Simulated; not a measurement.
# I2Sb2Se4Mn2, a composed functional: a self-consistent calculation at fixed positions

Program: an electronic-structure code (development build), plane waves with its own PAW datasets. The cell is a slab in vacuum. It was generated, and needn't be a real material.

## Input

Lengths are in Å, energies in eV and positions fractional. Keys for the starting density, mixing and convergence are left out.

```yaml
crystal:
  lattice:
    - [7.042795, 0.0, 0.0]
    - [0.12131, 9.783828, 0.0]
    - [0.0, 0.0, 11.124326]
  atoms:
    - { symbol: I, position: [0.651231, 0.906423, 0.303846] }
    - { symbol: I, position: [0.241882, 0.069463, 0.053805] }
    - { symbol: Sb, position: [0.507345, 0.330745, 0.297144] }
    - { symbol: Sb, position: [0.366706, 0.674746, 0.084508] }
    - { symbol: Se, position: [0.119168, 0.742194, 0.203069] }
    - { symbol: Se, position: [0.762802, 0.2624, 0.143825] }
    - { symbol: Se, position: [0.604365, 0.593779, 0.298617] }
    - { symbol: Se, position: [0.244559, 0.478962, 0.057193] }
    - { symbol: Mn, position: [0.831292, 0.527952, 0.182851] }
    - { symbol: Mn, position: [0.940126, 0.026429, 0.165249] }
kpoints:
  mp_grid: { grid: [3, 2, 1], shift: [0.0, 0.0, 0.0] }
magnetization:
  spin_polarized: false
scf:
  occupations: { method: cold, width: 0.0673 }
  lower_state_search: "off"
hamiltonian:
  pseudopotentials: { kind: paw }
  xc: { exchange: rpw86, correlation: pbe }
basis:
  ecutwfc: 420
```

## Result

- Free energy: -58050.0069 eV per cell, -5805.0007 eV per atom (its zero depends on the PAW datasets)
- Energy extrapolated to zero smearing: -58050.0073 eV per cell
- Valence electrons: 158
- k-points at the start of the run: 4
- Spin: not polarised

Electrons near each atom are the smooth valence density's integral over a sphere (radii in Å: I 1.40, Sb 1.40, Se 1.40, Mn 1.40). The spheres may overlap, only waves up to 11 Å⁻¹ are summed, and the values aren't ionic charges.

| Atom | Electrons |
|---|---|
| I 1 | 15.03 |
| I 2 | 15.05 |
| Sb 3 | 12.93 |
| Sb 4 | 13.55 |
| Se 5 | 15.06 |
| Se 6 | 14.90 |
| Se 7 | 15.11 |
| Se 8 | 15.26 |
| Mn 9 | 14.25 |
| Mn 10 | 14.02 |

Long-wave Fourier components of the smooth valence density, as its integral over the cell times exp(-iG·r), in electrons:

| h k l | d, Å | Re | Im |
|---|---|---|---|
| 0 0 1 | 11.124 | 55.3 | -114 |
| 0 1 0 | 9.784 | -15.1 | 9.04 |
| 0 1 1 | 7.347 | 6.59 | 7.11 |
| 0 1 -1 | 7.347 | -14.9 | -16.5 |
| 1 0 0 | 7.042 | -9.75 | 3.91 |
| 1 0 1 | 5.950 | 38.6 | -21.7 |
| 1 0 -1 | 5.950 | -5.79 | -36.0 |
| 1 1 0 | 5.750 | 29.6 | 0.87 |
| 1 -1 0 | 5.682 | 5.54 | -0.14 |
| 0 0 2 | 5.562 | -35.3 | -48.0 |
| 1 1 1 | 5.108 | 20.6 | -27.7 |
| 1 1 -1 | 5.108 | 15.7 | 20.1 |
| 1 -1 1 | 5.060 | -15.4 | 1.90 |
| 1 -1 -1 | 5.060 | -3.01 | 9.01 |

This state isn't known to be the ground state.
